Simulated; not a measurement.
# Sr2F8Cd2, r2SCAN: a self-consistent calculation at fixed positions

Program: an electronic-structure code (development build), plane waves with its own PAW datasets. The cell is a known structure type with other elements put in, at an estimated volume. It was generated, and needn't be a real material.

## Input

Lengths are in Å, energies in eV and positions fractional. Keys for the starting density, mixing and convergence are left out.

```yaml
crystal:
  lattice:
    - [0.0, 5.881067, 0.0]
    - [5.881067, 0.0, 0.0]
    - [2.940533, 2.940533, -5.561115]
  atoms:
    - { symbol: Sr, position: [0.25, 0.25, 0.5] }
    - { symbol: Sr, position: [0.75, 0.75, 0.5] }
    - { symbol: F, position: [0.7878, 0.2878, 0.754] }
    - { symbol: F, position: [0.2878, 0.4582, 0.754] }
    - { symbol: F, position: [0.4582, 0.9582, 0.754] }
    - { symbol: F, position: [0.9582, 0.7878, 0.754] }
    - { symbol: F, position: [0.7122, 0.5418, 0.246] }
    - { symbol: F, position: [0.2122, 0.7122, 0.246] }
    - { symbol: F, position: [0.0418, 0.2122, 0.246] }
    - { symbol: F, position: [0.5418, 0.0418, 0.246] }
    - { symbol: Cd, position: [0.5, 0.0, 0.0] }
    - { symbol: Cd, position: [0.0, 0.5, 0.0] }
kpoints:
  mp_grid: { grid: [4, 4, 3], shift: [0.5, 0.5, 0.5] }
magnetization:
  spin_polarized: false
scf:
  occupations: { method: methfessel_paxton, width: 0.1134 }
  lower_state_search: "off"
hamiltonian:
  pseudopotentials: { kind: paw }
  xc: r2scan
basis:
  ecutwfc: 500
```

## Result

- Free energy: -30137.7181 eV per cell, -2511.4765 eV per atom (its zero depends on the PAW datasets)
- Energy extrapolated to zero smearing: -30137.7181 eV per cell
- Valence electrons: 116
- k-points at the start of the run: 16
- Spin: not polarised

Electrons near each atom are the smooth valence density's integral over a sphere (radii in Å: Sr 1.40, F 0.96, Cd 1.40). The spheres may overlap, only waves up to 11 Å⁻¹ are summed, and the values aren't ionic charges.

| Atom | Electrons |
|---|---|
| Sr 1 | 7.95 |
| Sr 2 | 7.95 |
| F 3 | 6.79 |
| F 4 | 6.79 |
| F 5 | 6.79 |
| F 6 | 6.79 |
| F 7 | 6.79 |
| F 8 | 6.79 |
| F 9 | 6.79 |
| F 10 | 6.79 |
| Cd 11 | 19.46 |
| Cd 12 | 19.46 |

Long-wave Fourier components of the smooth valence density, as its integral over the cell times exp(-iG·r), in electrons:

| h k l | d, Å | Re | Im |
|---|---|---|---|
| 0 0 1 | 5.561 | 21.0 | 0.00 |
| 1 -1 0 | 4.159 | -32.4 | 0.00 |
| 1 1 1 | 4.159 | -32.4 | 0.00 |
| 1 1 0 | 3.330 | -39.4 | 0.00 |
| 1 1 2 | 3.330 | -39.4 | 0.00 |
| 1 -1 1 | 3.330 | -39.4 | 0.00 |
| 1 -1 -1 | 3.330 | -39.4 | 0.00 |
| 0 2 1 | 2.941 | 14.5 | 0.00 |
| 2 0 1 | 2.941 | 14.5 | 0.00 |
| 0 0 2 | 2.781 | -8.43 | 0.00 |
| 0 2 0 | 2.599 | 16.0 | 0.00 |
| 0 2 2 | 2.599 | 16.0 | 0.00 |
| 2 0 0 | 2.599 | 16.0 | 0.00 |
| 2 0 2 | 2.599 | 16.0 | 0.00 |

This state isn't known to be the ground state.
